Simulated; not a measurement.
# ScOs, a composed functional: a self-consistent calculation at fixed positions

Program: an electronic-structure code (development build), plane waves with its own PAW datasets. The cell is a known structure type with other elements put in, at an estimated volume. It was generated, and needn't be a real material.

## Input

Lengths are in Å, energies in eV and positions fractional. Keys for the starting density, mixing and convergence are left out.

```yaml
crystal:
  lattice:
    - [0.0, 2.419641, 2.419641]
    - [2.419641, 0.0, 2.419641]
    - [2.419641, 2.419641, 0.0]
  atoms:
    - { symbol: Sc, position: [0.5, 0.5, 0.5] }
    - { symbol: Os, position: [0.0, 0.0, 0.0] }
kpoints:
  mp_grid: { grid: [6, 6, 6], shift: [0.0, 0.0, 0.0] }
magnetization:
  spin_polarized: false
scf:
  occupations: { method: fermi_dirac }
  lower_state_search: "off"
hamiltonian:
  pseudopotentials: { kind: paw }
  xc:
    exchange: { pbe: { weight: 1.0, kappa: 0.671, mu: 0.1699 } }
    correlation: pbe
basis:
  ecutwfc: 420
```

## Result

- Free energy: -13423.7139 eV per cell, -6711.8569 eV per atom (its zero depends on the PAW datasets)
- Energy extrapolated to zero smearing: -13423.6801 eV per cell
- Valence electrons: 27
- k-points at the start of the run: 16
- Spin: not polarised

Electrons near each atom are the smooth valence density's integral over a sphere (radii in Å: Sc 1.40, Os 1.40). The spheres may overlap, only waves up to 11 Å⁻¹ are summed, and the values aren't ionic charges.

| Atom | Electrons |
|---|---|
| Sc 1 | 10.93 |
| Os 2 | 15.38 |

Long-wave Fourier components of the smooth valence density, as its integral over the cell times exp(-iG·r), in electrons:

| h k l | d, Å | Re | Im |
|---|---|---|---|
| 0 0 1 | 2.794 | 2.43 | 0.00 |
| 0 1 0 | 2.794 | 2.43 | 0.00 |
| 1 0 0 | 2.794 | 2.43 | 0.00 |
| 1 1 1 | 2.794 | 2.43 | 0.00 |
| 0 1 1 | 2.420 | 12.3 | 0.00 |
| 1 0 1 | 2.420 | 12.3 | 0.00 |
| 1 1 0 | 2.420 | 12.3 | 0.00 |
| 0 1 -1 | 1.711 | 6.84 | 0.00 |
| 1 0 -1 | 1.711 | 6.84 | 0.00 |
| 1 1 2 | 1.711 | 6.84 | 0.00 |
| 1 2 1 | 1.711 | 6.84 | 0.00 |
| 1 -1 0 | 1.711 | 6.84 | 0.00 |
| 2 1 1 | 1.711 | 6.84 | 0.00 |
| 0 1 2 | 1.459 | 0.12 | 0.00 |

This state isn't known to be the ground state.
